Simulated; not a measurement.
# Cd2As2Bi7, r2SCAN: a self-consistent calculation at fixed positions

Program: an electronic-structure code (development build), plane waves with its own PAW datasets. The cell is a known structure type with other elements put in, then strained and with its atoms displaced. It was generated, and needn't be a real material.

## Input

Lengths are in Å, energies in eV and positions fractional. Keys for the starting density, mixing and convergence are left out.

```yaml
crystal:
  lattice:
    - [4.600948, 5.833183, -0.09998]
    - [4.462972, -5.727148, 0.026773]
    - [1.342115, 0.081756, -6.13158]
  atoms:
    - { symbol: Cd, position: [0.310157, 0.700716, 0.48719] }
    - { symbol: Cd, position: [0.697918, 0.309176, 0.511478] }
    - { symbol: As, position: [0.204004, 0.206696, 0.110884] }
    - { symbol: As, position: [0.796159, 0.773539, 0.920508] }
    - { symbol: Bi, position: [0.010682, 0.996263, 0.021471] }
    - { symbol: Bi, position: [0.387036, 0.39478, 0.766888] }
    - { symbol: Bi, position: [0.598604, 0.600389, 0.223222] }
    - { symbol: Bi, position: [0.417538, 0.092818, 0.286719] }
    - { symbol: Bi, position: [0.922655, 0.596099, 0.72598] }
    - { symbol: Bi, position: [0.597706, 0.907087, 0.719189] }
    - { symbol: Bi, position: [0.087051, 0.410934, 0.274659] }
kpoints:
  mp_grid: { grid: [3, 3, 3], shift: [0.0, 0.5, 0.0] }
magnetization:
  spin_polarized: false
scf:
  occupations: { method: fermi_dirac }
  lower_state_search: "off"
hamiltonian:
  pseudopotentials: { kind: paw }
  xc: r2scan
basis:
  ecutwfc: 500
```

## Result

- Free energy: -113122.3879 eV per cell, -10283.8534 eV per atom (its zero depends on the PAW datasets)
- Energy extrapolated to zero smearing: -113122.2838 eV per cell
- Valence electrons: 175
- k-points at the start of the run: 14
- Spin: not polarised

Electrons near each atom are the smooth valence density's integral over a sphere (radii in Å: Cd 1.40, As 1.40, Bi 1.40). The spheres may overlap, only waves up to 11 Å⁻¹ are summed, and the values aren't ionic charges.

| Atom | Electrons |
|---|---|
| Cd 1 | 18.87 |
| Cd 2 | 18.84 |
| As 3 | 15.76 |
| As 4 | 15.52 |
| Bi 5 | 13.69 |
| Bi 6 | 12.98 |
| Bi 7 | 13.15 |
| Bi 8 | 13.07 |
| Bi 9 | 13.24 |
| Bi 10 | 12.99 |
| Bi 11 | 13.22 |

Long-wave Fourier components of the smooth valence density, as its integral over the cell times exp(-iG·r), in electrons:

| h k l | d, Å | Re | Im |
|---|---|---|---|
| 1 0 0 | 7.083 | -11.7 | -1.12 |
| 0 1 0 | 6.959 | -14.4 | 1.21 |
| 0 0 1 | 6.120 | -6.93 | -3.81 |
| 1 -1 0 | 5.778 | 14.5 | -1.61 |
| 1 0 1 | 5.141 | 2.20 | 0.14 |
| 0 1 1 | 5.014 | 0.79 | -0.24 |
| 1 1 0 | 4.419 | -15.5 | -1.15 |
| 0 1 -1 | 4.267 | 43.0 | 4.24 |
| 1 0 -1 | 4.247 | 49.6 | 1.26 |
| 1 -1 1 | 4.247 | 62.6 | -4.38 |
| 1 -1 -1 | 4.157 | 58.5 | 0.68 |
| 1 1 1 | 4.031 | -57.0 | -1.42 |
| 2 -1 0 | 3.555 | 26.7 | -3.30 |
| 2 0 0 | 3.542 | -10.2 | -1.04 |

This state isn't known to be the ground state.
